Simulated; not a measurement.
# H3KSm, a composed functional: a self-consistent calculation at fixed positions

Program: an electronic-structure code (development build), plane waves with its own PAW datasets. The cell is a known structure type with other elements put in, then strained and with its atoms displaced. It was generated, and needn't be a real material.

## Input

Lengths are in Å, energies in eV and positions fractional. Keys for the starting density, mixing and convergence are left out.

```yaml
crystal:
  lattice:
    - [3.979627, 0.114284, -0.056322]
    - [0.114284, 4.150746, -0.059053]
    - [-0.056322, -0.059053, 4.086084]
  atoms:
    - { symbol: H, position: [0.467014, 0.034577, 0.011807] }
    - { symbol: H, position: [0.008268, 0.518951, 0.000224] }
    - { symbol: H, position: [0.016251, 0.971159, 0.487563] }
    - { symbol: K, position: [0.983545, 0.006819, 0.009181] }
    - { symbol: Sm, position: [0.494068, 0.540898, 0.483614] }
kpoints:
  mp_grid: { grid: [5, 4, 5], shift: [0.5, 0.0, 0.0] }
magnetization:
  spin_polarized: false
scf:
  occupations: { method: fermi_dirac }
  lower_state_search: "off"
hamiltonian:
  pseudopotentials: { kind: paw }
  xc: { exchange: { rpw86: 0.81, b88: 0.19 }, correlation: lda }
basis:
  ecutwfc: 420
```

## Result

- Free energy: -9988.7081 eV per cell, -1997.7416 eV per atom (its zero depends on the PAW datasets)
- Energy extrapolated to zero smearing: -9988.4873 eV per cell
- Valence electrons: 28
- k-points at the start of the run: 51
- Spin: not polarised

Electrons near each atom are the smooth valence density's integral over a sphere (radii in Å: H 0.66, K 1.40, Sm 1.40). The spheres may overlap, only waves up to 11 Å⁻¹ are summed, and the values aren't ionic charges.

| Atom | Electrons |
|---|---|
| H 1 | 0.72 |
| H 2 | 0.71 |
| H 3 | 0.71 |
| K 4 | 8.32 |
| Sm 5 | 13.65 |

Long-wave Fourier components of the smooth valence density, as its integral over the cell times exp(-iG·r), in electrons:

| h k l | d, Å | Re | Im |
|---|---|---|---|
| 0 1 0 | 4.145 | -3.34 | 2.65 |
| 0 0 1 | 4.084 | -3.58 | -1.66 |
| 1 0 0 | 3.974 | -3.57 | -0.11 |
| 1 1 0 | 2.952 | 12.6 | -1.33 |
| 0 1 -1 | 2.950 | 12.3 | -3.15 |
| 1 0 -1 | 2.887 | 12.5 | 0.11 |
| 0 1 1 | 2.870 | 12.4 | -2.18 |
| 1 0 1 | 2.811 | 12.2 | 1.30 |
| 1 -1 0 | 2.792 | 11.8 | 2.45 |
| 1 1 -1 | 2.438 | -4.74 | 2.77 |
| 1 1 1 | 2.349 | -4.76 | 0.89 |
| 1 -1 -1 | 2.305 | -4.55 | -0.56 |
| 1 -1 1 | 2.304 | -4.17 | -2.23 |
| 0 2 0 | 2.072 | 9.68 | -3.17 |

A later search on this cell and these settings reached a state 23 meV per atom lower, so the state above isn't the ground state.
